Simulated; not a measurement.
# S4Na2Cu2, r2SCAN +U: a self-consistent calculation at fixed positions

Program: an electronic-structure code (development build), plane waves with its own PAW datasets. The cell is a known structure type with other elements put in, at an estimated volume. It was generated, and needn't be a real material.

## Input

Lengths are in Å, energies in eV and positions fractional. Keys for the starting density, mixing and convergence are left out.

```yaml
crystal:
  lattice:
    - [0.0, 0.0, 5.508862]
    - [6.375997, 0.0, 0.0]
    - [3.187999, 5.524164, -2.754431]
  atoms:
    - { symbol: S, position: [0.865, 0.085, 0.23] }
    - { symbol: S, position: [0.635, 0.915, 0.77] }
    - { symbol: S, position: [0.135, 0.315, 0.77] }
    - { symbol: S, position: [0.365, 0.685, 0.23] }
    - { symbol: Na, position: [0.28, 0.72, 0.56] }
    - { symbol: Na, position: [0.72, 0.28, 0.44] }
    - { symbol: Cu, position: [0.0, 0.0, 0.0], spin: 1.0 }
    - { symbol: Cu, position: [0.5, 0.0, 0.0], spin: 1.0 }
kpoints:
  mp_grid: { grid: [4, 3, 3], shift: [0.0, 0.0, 0.5] }
magnetization:
  spin_polarized: true
scf:
  occupations: { method: fermi_dirac, width: 0.0233 }
hamiltonian:
  pseudopotentials: { kind: paw }
  xc: r2scan
  hubbard: { sites: [{ species: Cu, l: d, u_eff: 5.41 }], projectors: atomic }
basis:
  ecutwfc: 500
```

## Result

- Free energy: -19863.6791 eV per cell, -2482.9599 eV per atom (its zero depends on the PAW datasets)
- Energy extrapolated to zero smearing: -19863.6728 eV per cell
- Valence electrons: 80
- k-points at the start of the run: 14
- Spin: collinear
- Total spin moment of the cell: about 2.5 μB

Electrons near each atom are the smooth valence density's integral over a sphere (radii in Å: S 1.32, Na 1.40, Cu 1.40). The spheres may overlap, only waves up to 11 Å⁻¹ are summed, and the values aren't ionic charges. The spin moments are the program's own, from other spheres that don't overlap.

| Atom | Electrons | Spin moment, μB |
|---|---|---|
| S 1 | 5.26 | 0.31 |
| S 2 | 5.26 | 0.31 |
| S 3 | 5.26 | 0.31 |
| S 4 | 5.26 | 0.31 |
| Na 5 | 8.39 | 0.01 |
| Na 6 | 8.39 | 0.01 |
| Cu 7 | 18.88 | 0.23 |
| Cu 8 | 18.85 | 0.28 |

Long-wave Fourier components of the smooth valence density, as its integral over the cell times exp(-iG·r), in electrons:

| h k l | d, Å | Re | Im |
|---|---|---|---|
| 0 0 1 | 5.524 | 22.3 | 0.00 |
| 0 1 1 | 5.522 | 36.0 | 0.00 |
| 0 1 0 | 5.522 | 36.0 | 0.00 |
| 1 0 0 | 4.930 | -2.87 | 0.00 |
| 1 0 -1 | 4.930 | -2.87 | 0.00 |
| 1 -1 -1 | 4.168 | 14.9 | 0.00 |
| 1 1 0 | 4.168 | 14.9 | 0.00 |
| 1 1 1 | 3.327 | -12.9 | -11.6 |
| 1 -1 -2 | 3.327 | -12.9 | -11.6 |
| 1 1 -1 | 3.327 | -12.9 | 11.6 |
| 1 -1 0 | 3.327 | -12.9 | 11.6 |
| 0 1 2 | 3.189 | 34.9 | 0.00 |
| 0 1 -1 | 3.189 | 34.9 | 0.00 |
| 0 2 1 | 3.188 | 34.3 | 0.00 |

This state isn't known to be the ground state.
